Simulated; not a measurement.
# RbHgN3O6, PBE: a self-consistent calculation at fixed positions

Program: an electronic-structure code (development build), plane waves with its own PAW datasets. The cell is a known structure type with other elements put in, then strained and with its atoms displaced. It was generated, and needn't be a real material.

## Input

Lengths are in Å, energies in eV and positions fractional. Keys for the starting density, mixing and convergence are left out.

```yaml
crystal:
  lattice:
    - [5.628789, 0.017558, -0.040105]
    - [0.017558, 5.447761, 0.058524]
    - [-0.040105, 0.058524, 5.500925]
  atoms:
    - { symbol: Rb, position: [0.975296, 0.995751, 0.995092] }
    - { symbol: Hg, position: [0.497173, 0.501811, 0.495103] }
    - { symbol: "N", position: [0.013194, 0.511797, 0.507857] }
    - { symbol: "N", position: [0.489162, 0.001236, 0.49005] }
    - { symbol: "N", position: [0.496521, 0.492488, 0.010069] }
    - { symbol: O, position: [0.010721, 0.26185, 0.499199] }
    - { symbol: O, position: [0.995919, 0.747398, 0.491748] }
    - { symbol: O, position: [0.512959, 0.005976, 0.244874] }
    - { symbol: O, position: [0.507296, 0.015426, 0.761589] }
    - { symbol: O, position: [0.245399, 0.489738, 0.998248] }
    - { symbol: O, position: [0.751773, 0.500658, 0.0] }
kpoints:
  mp_grid: { grid: [3, 4, 4], shift: [0.5, 0.5, 0.0] }
magnetization:
  spin_polarized: false
scf:
  occupations: { method: fermi_dirac }
  lower_state_search: "off"
hamiltonian:
  pseudopotentials: { kind: paw }
  xc: pbe
basis:
  ecutwfc: 420
```

## Result

- Free energy: -21615.3731 eV per cell, -1965.0339 eV per atom (its zero depends on the PAW datasets)
- Energy extrapolated to zero smearing: -21615.1302 eV per cell
- Valence electrons: 80
- k-points at the start of the run: 24
- Spin: not polarised

Electrons near each atom are the smooth valence density's integral over a sphere (radii in Å: Rb 1.40, Hg 1.40, N 1.02, O 0.95). The spheres may overlap, only waves up to 11 Å⁻¹ are summed, and the values aren't ionic charges.

| Atom | Electrons |
|---|---|
| Rb 1 | 7.46 |
| Hg 2 | 18.49 |
| N 3 | 5.43 |
| N 4 | 5.00 |
| N 5 | 4.95 |
| O 6 | 5.60 |
| O 7 | 5.74 |
| O 8 | 5.62 |
| O 9 | 5.44 |
| O 10 | 5.53 |
| O 11 | 5.51 |

Long-wave Fourier components of the smooth valence density, as its integral over the cell times exp(-iG·r), in electrons:

| h k l | d, Å | Re | Im |
|---|---|---|---|
| 1 0 0 | 5.628 | -14.6 | 0.46 |
| 0 0 1 | 5.500 | -13.9 | -0.84 |
| 0 1 0 | 5.447 | -15.0 | -0.61 |
| 1 0 -1 | 3.962 | 6.45 | 0.92 |
| 1 1 0 | 3.927 | 5.51 | 2.96 |
| 0 1 1 | 3.912 | 8.29 | -0.41 |
| 1 0 1 | 3.905 | 6.79 | 2.96 |
| 1 -1 0 | 3.901 | 6.98 | 0.77 |
| 0 1 -1 | 3.829 | 7.15 | -1.19 |
| 1 -1 -1 | 3.221 | 0.50 | 0.84 |
| 1 1 1 | 3.204 | 0.74 | 0.24 |
| 1 1 -1 | 3.188 | 0.72 | 1.27 |
| 1 -1 1 | 3.144 | 0.70 | -0.25 |
| 2 0 0 | 2.814 | 32.0 | 0.14 |

This state isn't known to be the ground state.
